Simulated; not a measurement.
# Te2RuSc6, BLYP: a self-consistent calculation at fixed positions

Program: an electronic-structure code (development build), plane waves with its own PAW datasets. The cell is a known structure type with other elements put in, at an estimated volume. It was generated, and needn't be a real material.

## Input

Lengths are in Å, energies in eV and positions fractional. Keys for the starting density, mixing and convergence are left out.

```yaml
crystal:
  lattice:
    - [7.548498, 0.0, 0.0]
    - [-3.774249, 6.537195, 0.0]
    - [0.0, 0.0, 3.824229]
  atoms:
    - { symbol: Te, position: [0.3333, 0.6667, 0.0] }
    - { symbol: Te, position: [0.6667, 0.3333, 0.0] }
    - { symbol: Ru, position: [0.0, 0.0, 0.5] }
    - { symbol: Sc, position: [0.6126, 0.0, 0.5] }
    - { symbol: Sc, position: [0.3874, 0.3874, 0.5] }
    - { symbol: Sc, position: [0.0, 0.6126, 0.5] }
    - { symbol: Sc, position: [0.2386, 0.0, 0.0] }
    - { symbol: Sc, position: [0.7614, 0.7614, 0.0] }
    - { symbol: Sc, position: [0.0, 0.2386, 0.0] }
kpoints:
  mp_grid: { grid: [3, 3, 5], shift: [0.0, 0.0, 0.5] }
magnetization:
  spin_polarized: false
scf:
  occupations: { method: fermi_dirac }
  lower_state_search: "off"
hamiltonian:
  pseudopotentials: { kind: paw }
  xc: blyp
basis:
  ecutwfc: 420
```

## Result

- Free energy: -32743.5840 eV per cell, -3638.1760 eV per atom (its zero depends on the PAW datasets)
- Energy extrapolated to zero smearing: -32743.4431 eV per cell
- Valence electrons: 114
- k-points at the start of the run: 12
- Spin: not polarised

Electrons near each atom are the smooth valence density's integral over a sphere (radii in Å: Te 1.40, Ru 1.40, Sc 1.40). The spheres may overlap, only waves up to 11 Å⁻¹ are summed, and the values aren't ionic charges.

| Atom | Electrons |
|---|---|
| Te 1 | 14.37 |
| Te 2 | 14.37 |
| Ru 3 | 15.39 |
| Sc 4 | 9.60 |
| Sc 5 | 9.60 |
| Sc 6 | 9.60 |
| Sc 7 | 9.77 |
| Sc 8 | 9.77 |
| Sc 9 | 9.77 |

Long-wave Fourier components of the smooth valence density, as its integral over the cell times exp(-iG·r), in electrons:

| h k l | d, Å | Re | Im |
|---|---|---|---|
| 0 1 0 | 6.537 | 6.38 | 0.00 |
| 1 0 0 | 6.537 | 6.38 | 0.00 |
| 1 -1 0 | 6.537 | 6.36 | 0.00 |
| 0 0 1 | 3.824 | 10.7 | 0.00 |
| 1 1 0 | 3.774 | 17.3 | 3.26 |
| 1 -2 0 | 3.774 | 17.3 | 3.26 |
| 2 -1 0 | 3.774 | 17.3 | -3.26 |
| 0 1 1 | 3.301 | -9.33 | 0.00 |
| 0 1 -1 | 3.301 | -9.33 | 0.00 |
| 1 0 1 | 3.301 | -9.33 | 0.00 |
| 1 0 -1 | 3.301 | -9.33 | 0.00 |
| 1 -1 1 | 3.301 | -9.34 | 0.00 |
| 1 -1 -1 | 3.301 | -9.34 | 0.00 |
| 0 2 0 | 3.269 | 2.44 | 0.00 |

This state isn't known to be the ground state.
